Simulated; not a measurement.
# Co2Sb2S2, a composed functional: a self-consistent calculation at fixed positions

Program: an electronic-structure code (development build), plane waves with its own PAW datasets. The cell matches entry 9004093 of the Crystallography Open Database, at 1.028 times its volume per atom.

## Input

Lengths are in Å, energies in eV and positions fractional. Keys for the starting density, mixing and convergence are left out.

```yaml
crystal:
  lattice:
    - [4.918473, 0.0, 0.0]
    - [0.0, 5.906609, 0.0]
    - [0.0, 0.0, 3.641668]
  atoms:
    - { symbol: Co, position: [0.2806, 0.0, 0.0], spin: 3.0 }
    - { symbol: Co, position: [0.7194, 0.5, 0.5], spin: 3.0 }
    - { symbol: Sb, position: [0.0412, 0.374, 0.0], spin: 0.0 }
    - { symbol: Sb, position: [0.9588, 0.874, 0.5], spin: 0.0 }
    - { symbol: S, position: [0.454, 0.6337, 0.0], spin: 0.0 }
    - { symbol: S, position: [0.546, 0.1337, 0.5], spin: 0.0 }
kpoints:
  mp_grid: { grid: [2, 2, 3], shift: [0, 0, 0] }
magnetization:
  spin_polarized: true
scf:
  occupations: { method: fermi_dirac }
hamiltonian:
  pseudopotentials: { kind: paw }
  xc:
    exchange: hjs_pbesol
    correlation: pbesol
    exx: { coeff: 0.233, omega: 0.224 }
basis:
  ecutwfc: 420
```

## Result

The hybrid ran on the mesh above. Its free energy and density were then corrected to a 4×3×5 mesh, by adding the change that a PBEsol run showed between the two meshes.

- Free energy: -24844.9281 eV per cell, -4140.8213 eV per atom (its zero depends on the PAW datasets)
- Valence electrons: 76
- k-points at the start of the run: 8
- Spin: collinear, with every site's spin moment under 0.01 μB

Electrons near each atom are the smooth valence density's integral over a sphere (radii in Å: Co 1.39, Sb 1.40, S 1.32). The spheres may overlap, only waves up to 11 Å⁻¹ are summed, and the values aren't ionic charges.

| Atom | Electrons |
|---|---|
| Co 1 | 17.04 |
| Co 2 | 17.04 |
| Sb 3 | 13.19 |
| Sb 4 | 13.19 |
| S 5 | 5.40 |
| S 6 | 5.40 |

Long-wave Fourier components of the smooth valence density, as its integral over the cell times exp(-iG·r), in electrons:

| h k l | d, Å | Re | Im |
|---|---|---|---|
| 1 0 0 | 4.918 | 8.93 | 0.00 |
| 1 1 0 | 3.780 | -2.31 | -22.4 |
| 1 -1 0 | 3.780 | 2.31 | -22.4 |
| 0 1 1 | 3.100 | 9.34 | -8.89 |
| 0 1 -1 | 3.100 | 9.34 | -8.89 |
| 0 2 0 | 2.953 | 24.4 | 12.4 |
| 1 0 1 | 2.927 | 0.00 | -30.4 |
| 1 0 -1 | 2.927 | 0.00 | -30.4 |
| 1 1 1 | 2.623 | -12.5 | -13.6 |
| 1 1 -1 | 2.623 | -12.5 | -13.6 |
| 1 -1 1 | 2.623 | -12.5 | 13.6 |
| 1 -1 -1 | 2.623 | -12.5 | 13.6 |
| 1 2 0 | 2.532 | -4.08 | 18.2 |
| 1 -2 0 | 2.532 | -4.08 | -18.2 |

This state isn't known to be the ground state.
